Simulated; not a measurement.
# LaSi2Co2, r2SCAN: a self-consistent calculation at fixed positions

Program: an electronic-structure code (development build), plane waves with its own PAW datasets. The cell is strained, with displaced atoms. It was generated, and needn't be a real material.

## Input

Lengths are in Å, energies in eV and positions fractional. Keys for the starting density, mixing and convergence are left out.

```yaml
crystal:
  lattice:
    - [-0.033449, 3.952692, 0.120681]
    - [3.892802, -0.033449, 0.068792]
    - [1.843387, 1.808245, -4.966015]
  atoms:
    - { symbol: La, position: [0.013207, 0.987131, 0.999665] }
    - { symbol: Si, position: [0.378669, 0.379674, 0.266972] }
    - { symbol: Si, position: [0.61585, 0.583567, 0.783593] }
    - { symbol: Co, position: [0.758249, 0.228426, 0.498283] }
    - { symbol: Co, position: [0.225992, 0.740415, 0.507603] }
kpoints:
  mp_grid: { grid: [5, 5, 4], shift: [0.5, 0.0, 0.5] }
magnetization:
  spin_polarized: false
scf:
  occupations: { method: fermi_dirac, width: 0.0324 }
  lower_state_search: "off"
hamiltonian:
  pseudopotentials: { kind: paw }
  xc: r2scan
basis:
  ecutwfc: 500
```

## Result

- Free energy: -17808.3515 eV per cell, -3561.6703 eV per atom (its zero depends on the PAW datasets)
- Energy extrapolated to zero smearing: -17808.3465 eV per cell
- Valence electrons: 53
- k-points at the start of the run: 50
- Spin: not polarised

Electrons near each atom are the smooth valence density's integral over a sphere (radii in Å: La 1.40, Si 1.40, Co 1.39). The spheres may overlap, only waves up to 11 Å⁻¹ are summed, and the values aren't ionic charges.

| Atom | Electrons |
|---|---|
| La 1 | 8.37 |
| Si 2 | 3.92 |
| Si 3 | 3.70 |
| Co 4 | 16.96 |
| Co 5 | 16.97 |

Long-wave Fourier components of the smooth valence density, as the integral over the cell of the density times exp(-iG·r), in electrons:

| h k l | d, Å | Re | Im |
|---|---|---|---|
| 0 0 1 | 5.051 | -22.7 | 0.53 |
| 1 0 0 | 3.755 | 5.75 | -0.37 |
| 0 1 0 | 3.675 | 3.68 | 0.22 |
| 1 0 1 | 3.603 | 0.94 | -0.15 |
| 0 1 1 | 3.588 | 1.32 | 0.39 |
| 1 -1 0 | 2.797 | -18.9 | 0.42 |
| 1 1 1 | 2.745 | -18.9 | -3.17 |
| 1 0 -1 | 2.642 | 0.97 | -0.32 |
| 0 1 -1 | 2.592 | 3.49 | 0.41 |
| 0 0 2 | 2.526 | 24.3 | -0.41 |
| 0 1 2 | 2.503 | 5.70 | 0.20 |
| 1 0 2 | 2.488 | 4.33 | -0.43 |
| 1 1 0 | 2.483 | 25.2 | 3.34 |
| 1 -1 -1 | 2.465 | 24.7 | -1.10 |

This state isn't known to be the ground state. Spin polarisation was switched off, and a magnetic state may lie much lower.
